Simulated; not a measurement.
# ThAs, r2SCAN: a self-consistent calculation at fixed positions

Program: an electronic-structure code (development build), plane waves with its own PAW datasets. The cell is a known structure type with other elements put in, at an estimated volume. It was generated, and needn't be a real material.

## Input

Lengths are in Å, energies in eV and positions fractional. Keys for the starting density, mixing and convergence are left out.

```yaml
crystal:
  lattice:
    - [0.0, 2.950865, 2.950865]
    - [2.950865, 0.0, 2.950865]
    - [2.950865, 2.950865, 0.0]
  atoms:
    - { symbol: Th, position: [0.0, 0.0, 0.0] }
    - { symbol: As, position: [0.5, 0.5, 0.5] }
kpoints:
  mp_grid: { grid: [5, 5, 5], shift: [0.0, 0.0, 0.0] }
magnetization:
  spin_polarized: false
scf:
  occupations: { method: fermi_dirac }
  lower_state_search: "off"
hamiltonian:
  pseudopotentials: { kind: paw }
  xc: r2scan
basis:
  ecutwfc: 500
```

## Result

- Free energy: -18112.3274 eV per cell, -9056.1637 eV per atom (its zero depends on the PAW datasets)
- Energy extrapolated to zero smearing: -18112.3071 eV per cell
- Valence electrons: 27
- k-points at the start of the run: 10
- Spin: not polarised

Electrons near each atom are the smooth valence density's integral over a sphere (radii in Å: Th 1.40, As 1.40). The spheres may overlap, only waves up to 11 Å⁻¹ are summed, and the values aren't ionic charges.

| Atom | Electrons |
|---|---|
| Th 1 | 8.56 |
| As 2 | 14.46 |

Long-wave Fourier components of the smooth valence density, as its integral over the cell times exp(-iG·r), in electrons:

| h k l | d, Å | Re | Im |
|---|---|---|---|
| 0 0 1 | 3.407 | -6.20 | 0.00 |
| 0 1 0 | 3.407 | -6.20 | 0.00 |
| 1 0 0 | 3.407 | -6.20 | 0.00 |
| 1 1 1 | 3.407 | -6.20 | 0.00 |
| 0 1 1 | 2.951 | 13.7 | 0.00 |
| 1 0 1 | 2.951 | 13.7 | 0.00 |
| 1 1 0 | 2.951 | 13.7 | 0.00 |
| 0 1 -1 | 2.087 | 8.71 | 0.00 |
| 1 0 -1 | 2.087 | 8.71 | 0.00 |
| 1 1 2 | 2.087 | 8.71 | 0.00 |
| 1 -1 0 | 2.087 | 8.71 | 0.00 |
| 1 2 1 | 2.087 | 8.71 | 0.00 |
| 2 1 1 | 2.087 | 8.71 | 0.00 |
| 0 1 2 | 1.779 | -5.75 | 0.00 |

This state isn't known to be the ground state.
